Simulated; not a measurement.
# Lu2Ni4, a composed functional: a self-consistent calculation at fixed positions

Program: an electronic-structure code (development build), plane waves with its own PAW datasets. The cell is a known structure type with other elements put in, at an estimated volume. It was generated, and needn't be a real material.

## Input

Lengths are in Å, energies in eV and positions fractional. Keys for the starting density, mixing and convergence are left out.

```yaml
crystal:
  lattice:
    - [0.0, 3.592017, 3.592017]
    - [3.592017, 0.0, 3.592017]
    - [3.592017, 3.592017, 0.0]
  atoms:
    - { symbol: Lu, position: [0.0, 0.0, 0.0] }
    - { symbol: Lu, position: [0.25, 0.25, 0.25] }
    - { symbol: Ni, position: [0.625, 0.625, 0.625] }
    - { symbol: Ni, position: [0.125, 0.625, 0.625] }
    - { symbol: Ni, position: [0.625, 0.625, 0.125] }
    - { symbol: Ni, position: [0.625, 0.125, 0.625] }
kpoints:
  mp_grid: { grid: [3, 3, 3], shift: [0, 0, 0] }
magnetization:
  spin_polarized: false
scf:
  occupations: { method: cold, width: 0.0141 }
hamiltonian:
  pseudopotentials: { kind: paw }
  xc:
    exchange: hjs_pbesol
    correlation: pbesol
    exx: { coeff: 0.323, omega: 0.285 }
basis:
  ecutwfc: 420
```

## Result

The hybrid ran on the mesh above. Its free energy and density were then corrected to a 4×4×4 mesh, by adding the change that a PBEsol run showed between the two meshes.

- Free energy: -52566.5840 eV per cell, -8761.0973 eV per atom (its zero depends on the PAW datasets)
- Valence electrons: 122
- k-points at the start of the run: 4
- Spin: not polarised

Electrons near each atom are the smooth valence density's integral over a sphere (radii in Å: Lu 1.40, Ni 1.38). The spheres may overlap, only waves up to 11 Å⁻¹ are summed, and the values aren't ionic charges.

| Atom | Electrons |
|---|---|
| Lu 1 | 22.90 |
| Lu 2 | 22.90 |
| Ni 3 | 17.80 |
| Ni 4 | 17.80 |
| Ni 5 | 17.80 |
| Ni 6 | 17.80 |

Long-wave Fourier components of the smooth valence density, as its integral over the cell times exp(-iG·r), in electrons:

| h k l | d, Å | Re | Im |
|---|---|---|---|
| 0 0 1 | 4.148 | -1.93 | 1.93 |
| 0 1 0 | 4.148 | -1.93 | 1.93 |
| 1 0 0 | 4.148 | -1.93 | 1.93 |
| 1 1 1 | 4.148 | -1.93 | -1.93 |
| 0 1 -1 | 2.540 | 30.8 | 0.00 |
| 1 0 -1 | 2.540 | 30.8 | 0.00 |
| 1 1 2 | 2.540 | 30.8 | 0.00 |
| 1 2 1 | 2.540 | 30.8 | 0.00 |
| 1 -1 0 | 2.540 | 30.8 | 0.00 |
| 2 1 1 | 2.540 | 30.8 | 0.00 |
| 0 1 2 | 2.166 | 29.4 | 29.4 |
| 0 2 1 | 2.166 | 29.4 | 29.4 |
| 1 0 2 | 2.166 | 29.4 | 29.4 |
| 2 0 1 | 2.166 | 29.4 | 29.4 |

This state isn't known to be the ground state.
